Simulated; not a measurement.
# NH2, r2SCAN: a self-consistent calculation at fixed positions

Program: an electronic-structure code (development build), plane waves with its own PAW datasets. The system is an isolated atom, molecule or cluster in a periodic box.

## Input

Lengths are in Å, energies in eV and positions fractional. Keys for the starting density, mixing and convergence are left out.

```yaml
crystal:
  lattice:
    - [9.98557, 0.0, 0.0]
    - [0.0, 9.584249, 0.0]
    - [0.0, 0.0, 10.139556]
  atoms:
    - { symbol: "N", position: [0.473545822, 0.54801051, 0.518662992], spin: 1.0 }
    - { symbol: H, position: [0.46002588, 0.45198949, 0.558500126] }
    - { symbol: H, position: [0.53997412, 0.537025356, 0.441499874] }
kpoints:
  mp_grid: { grid: [1, 1, 1], shift: [0.0, 0.0, 0.0] }
magnetization:
  spin_polarized: true
scf:
  occupations: { method: methfessel_paxton, width: 0.0364 }
hamiltonian:
  pseudopotentials: { kind: paw }
  xc: r2scan
basis:
  ecutwfc: 500
```

## Result

- Free energy: -415.2170 eV per cell, -138.4057 eV per atom (its zero depends on the PAW datasets)
- Energy extrapolated to zero smearing: -415.2170 eV per cell
- Valence electrons: 7
- k-points at the start of the run: 1
- Spin: collinear
- Total spin moment of the cell: about 1.0 μB

Electrons near each atom are the smooth valence density's integral over a sphere (radii in Å: N 1.02, H 0.66). The spheres may overlap, only waves up to 11 Å⁻¹ are summed, and the values aren't ionic charges. The spin moments are the program's own, from other spheres that don't overlap.

| Atom | Electrons | Spin moment, μB |
|---|---|---|
| N 1 | 4.97 | 0.24 |
| H 2 | 0.98 | -0.01 |
| H 3 | 0.94 | -0.01 |

Long-wave Fourier components of the smooth valence density, as its integral over the cell times exp(-iG·r), in electrons:

| h k l | d, Å | Re | Im |
|---|---|---|---|
| 0 0 1 | 10.140 | -6.59 | 0.62 |
| 1 0 0 | 9.986 | -6.59 | -0.88 |
| 0 1 0 | 9.584 | -6.36 | 1.53 |
| 1 0 1 | 7.115 | 6.44 | 0.25 |
| 1 0 -1 | 7.115 | 5.97 | 1.42 |
| 0 1 1 | 6.965 | 5.93 | -2.01 |
| 0 1 -1 | 6.965 | 6.06 | -0.90 |
| 1 1 0 | 6.915 | 6.19 | -0.65 |
| 1 -1 0 | 6.915 | 5.81 | 2.23 |
| 1 1 1 | 5.713 | -5.99 | 1.18 |
| 1 1 -1 | 5.713 | -5.69 | 0.06 |
| 1 -1 1 | 5.713 | -5.75 | -1.63 |
| 1 -1 -1 | 5.713 | -5.19 | -2.61 |
| 0 0 2 | 5.070 | 5.51 | -1.09 |

This state isn't known to be the ground state.
